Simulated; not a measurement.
# Fe5Y, r2SCAN: a self-consistent calculation at fixed positions

Program: an electronic-structure code (development build), plane waves with its own PAW datasets. The cell is disordered. It was generated, and needn't be a real material.

## Input

Lengths are in Å, energies in eV and positions fractional. Keys for the starting density, mixing and convergence are left out.

```yaml
crystal:
  lattice:
    - [4.825089, -0.354128, -1.085338]
    - [-1.071374, 4.357185, -0.229914]
    - [-0.27642, 0.11126, 4.302196]
  atoms:
    - { symbol: Fe, position: [0.02339, 0.81541, 0.884474] }
    - { symbol: Fe, position: [0.293927, 0.944582, 0.515971] }
    - { symbol: Fe, position: [0.551061, 0.49349, 0.600148] }
    - { symbol: "Y", position: [0.590002, 0.853317, 0.114554] }
    - { symbol: Fe, position: [0.099147, 0.309444, 0.202553] }
    - { symbol: Fe, position: [0.91106, 0.246799, 0.642493] }
kpoints:
  mp_grid: { grid: [4, 4, 5], shift: [0.5, 0.0, 0.0] }
magnetization:
  spin_polarized: false
scf:
  occupations: { method: fermi_dirac }
  lower_state_search: "off"
hamiltonian:
  pseudopotentials: { kind: paw }
  xc: r2scan
basis:
  ecutwfc: 500
```

## Result

- Free energy: -26281.9372 eV per cell, -4380.3229 eV per atom (its zero depends on the PAW datasets)
- Energy extrapolated to zero smearing: -26281.7508 eV per cell
- Valence electrons: 91
- k-points at the start of the run: 40
- Spin: not polarised

Electrons near each atom are the smooth valence density's integral over a sphere (radii in Å: Fe 1.40, Y 1.40). The spheres may overlap, only waves up to 11 Å⁻¹ are summed, and the values aren't ionic charges.

| Atom | Electrons |
|---|---|
| Fe 1 | 16.03 |
| Fe 2 | 15.86 |
| Fe 3 | 15.96 |
| Y 4 | 9.25 |
| Fe 5 | 15.99 |
| Fe 6 | 15.94 |

Long-wave Fourier components of the smooth valence density, as its integral over the cell times exp(-iG·r), in electrons:

| h k l | d, Å | Re | Im |
|---|---|---|---|
| 1 0 0 | 4.529 | 13.0 | -7.45 |
| 0 1 0 | 4.278 | 4.41 | -3.70 |
| 0 0 1 | 4.116 | -13.0 | 10.9 |
| 1 -1 0 | 3.731 | 3.90 | 2.68 |
| 1 0 -1 | 3.633 | 24.6 | 0.70 |
| 0 1 -1 | 3.128 | 8.79 | 12.5 |
| 1 -1 -1 | 3.011 | -12.7 | 4.72 |
| 0 1 1 | 2.827 | -2.67 | 10.6 |
| 1 1 0 | 2.722 | 9.36 | -21.1 |
| 1 0 1 | 2.674 | 4.30 | 4.82 |
| 1 1 -1 | 2.578 | -11.1 | -3.14 |
| 1 -1 1 | 2.570 | 19.1 | 4.98 |
| 2 -1 0 | 2.315 | -15.1 | 11.3 |
| 2 0 -1 | 2.294 | 20.8 | -21.8 |

This state isn't known to be the ground state.
